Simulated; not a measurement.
# C2Ca2O6, a composed functional: a self-consistent calculation at fixed positions

Program: an electronic-structure code (development build), plane waves with its own PAW datasets. The cell matches entry 2310543 of the Crystallography Open Database, at 0.980 times its volume per atom.

## Input

Lengths are in Å, energies in eV and positions fractional. Keys for the starting density, mixing and convergence are left out.

```yaml
crystal:
  lattice:
    - [2.47854765, 1.43099254, 5.61886901]
    - [-2.47854765, 1.43099254, 5.61886901]
    - [0.0, -2.86198508, 5.61886901]
  atoms:
    - { symbol: C, position: [0.25, 0.25, 0.25] }
    - { symbol: C, position: [0.75, 0.75, 0.75] }
    - { symbol: Ca, position: [0.0, 0.0, 0.0] }
    - { symbol: Ca, position: [0.5, 0.5, 0.5] }
    - { symbol: O, position: [0.50708, 0.99292, 0.25] }
    - { symbol: O, position: [0.25, 0.50708, 0.99292] }
    - { symbol: O, position: [0.99292, 0.25, 0.50708] }
    - { symbol: O, position: [0.49292, 0.00708, 0.75] }
    - { symbol: O, position: [0.75, 0.49292, 0.00708] }
    - { symbol: O, position: [0.00708, 0.75, 0.49292] }
kpoints:
  mp_grid: { grid: [4, 4, 4], shift: [0.5, 0.5, 0.5] }
magnetization:
  spin_polarized: false
scf:
  occupations: { method: fermi_dirac }
  lower_state_search: "off"
hamiltonian:
  pseudopotentials: { kind: paw }
  xc: { exchange: slater, correlation: lda }
basis:
  ecutwfc: 420
```

## Result

- Free energy: -7371.0132 eV per cell, -737.1013 eV per atom (its zero depends on the PAW datasets)
- Energy extrapolated to zero smearing: -7371.0132 eV per cell
- Valence electrons: 64
- k-points at the start of the run: 10
- Spin: not polarised

Electrons near each atom are the smooth valence density's integral over a sphere (radii in Å: C 1.06, Ca 1.40, O 0.95). The spheres may overlap, only waves up to 11 Å⁻¹ are summed, and the values aren't ionic charges.

| Atom | Electrons |
|---|---|
| C 1 | 6.10 |
| C 2 | 6.10 |
| Ca 3 | 8.60 |
| Ca 4 | 8.60 |
| O 5 | 5.98 |
| O 6 | 5.98 |
| O 7 | 5.98 |
| O 8 | 5.98 |
| O 9 | 5.98 |
| O 10 | 5.98 |

Long-wave Fourier components of the smooth valence density, as its integral over the cell times exp(-iG·r), in electrons:

| h k l | d, Å | Re | Im |
|---|---|---|---|
| 1 0 1 | 3.825 | -0.77 | 0.00 |
| 0 1 1 | 3.825 | -0.77 | 0.00 |
| 1 1 0 | 3.825 | -0.77 | 0.00 |
| 1 1 2 | 3.007 | 23.4 | 0.00 |
| 1 2 1 | 3.007 | 23.4 | 0.00 |
| 2 1 1 | 3.007 | 23.4 | 0.00 |
| 2 2 2 | 2.809 | -19.0 | 0.00 |
| 0 1 -1 | 2.478 | 4.06 | 0.00 |
| 1 0 -1 | 2.478 | 4.06 | 0.00 |
| 1 -1 0 | 2.478 | 4.06 | 0.00 |
| 0 1 2 | 2.268 | -14.8 | 0.00 |
| 0 2 1 | 2.268 | 14.8 | 0.00 |
| 1 0 2 | 2.268 | 14.8 | 0.00 |
| 1 2 0 | 2.268 | -14.8 | 0.00 |

This state isn't known to be the ground state.
